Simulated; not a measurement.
# LaS, PBE: a self-consistent calculation at fixed positions

Program: an electronic-structure code (development build), plane waves with its own PAW datasets. The system is an isolated atom, molecule or cluster in a periodic box.

## Input

Lengths are in Å, energies in eV and positions fractional. Keys for the starting density, mixing and convergence are left out.

```yaml
crystal:
  lattice:
    - [7.950998, 0.0, 0.0]
    - [0.0, 11.189379, 0.0]
    - [0.0, 0.0, 9.159951]
  atoms:
    - { symbol: La, position: [0.988229, 0.035967, 0.032482] }
    - { symbol: S, position: [0.30751, 0.173474, 0.183888] }
kpoints:
  mp_grid: { grid: [1, 1, 1], shift: [0.0, 0.0, 0.0] }
magnetization:
  spin_polarized: false
scf:
  occupations: { method: fermi_dirac }
  lower_state_search: "off"
hamiltonian:
  pseudopotentials: { kind: paw }
  xc: pbe
basis:
  ecutwfc: 420
```

## Result

- Free energy: -7148.6572 eV per cell, -3574.3286 eV per atom (its zero depends on the PAW datasets)
- Energy extrapolated to zero smearing: -7148.5000 eV per cell
- Valence electrons: 17
- k-points at the start of the run: 1
- Spin: not polarised

Electrons near each atom are the smooth valence density's integral over a sphere (radii in Å: La 1.40, S 1.32). The spheres may overlap, only waves up to 11 Å⁻¹ are summed, and the values aren't ionic charges.

| Atom | Electrons |
|---|---|
| La 1 | 8.10 |
| S 2 | 4.95 |

Long-wave Fourier components of the smooth valence density, as its integral over the cell times exp(-iG·r), in electrons:

| h k l | d, Å | Re | Im |
|---|---|---|---|
| 0 1 0 | 11.189 | 12.1 | -7.62 |
| 0 0 1 | 9.160 | 11.3 | -7.35 |
| 1 0 0 | 7.951 | 6.67 | -4.94 |
| 0 1 1 | 7.088 | 4.19 | -7.96 |
| 0 1 -1 | 7.088 | 14.0 | 0.20 |
| 1 1 0 | 6.481 | 2.53 | -2.05 |
| 1 -1 0 | 6.481 | 11.4 | -1.70 |
| 1 0 1 | 6.005 | 2.43 | -1.48 |
| 1 0 -1 | 6.005 | 11.3 | -1.54 |
| 0 2 0 | 5.595 | 4.03 | -7.47 |
| 1 1 1 | 5.291 | 4.04 | 1.60 |
| 1 1 -1 | 5.291 | 5.95 | -4.32 |
| 1 -1 1 | 5.291 | 5.33 | -3.80 |
| 1 -1 -1 | 5.291 | 11.1 | 4.99 |

This state isn't known to be the ground state.
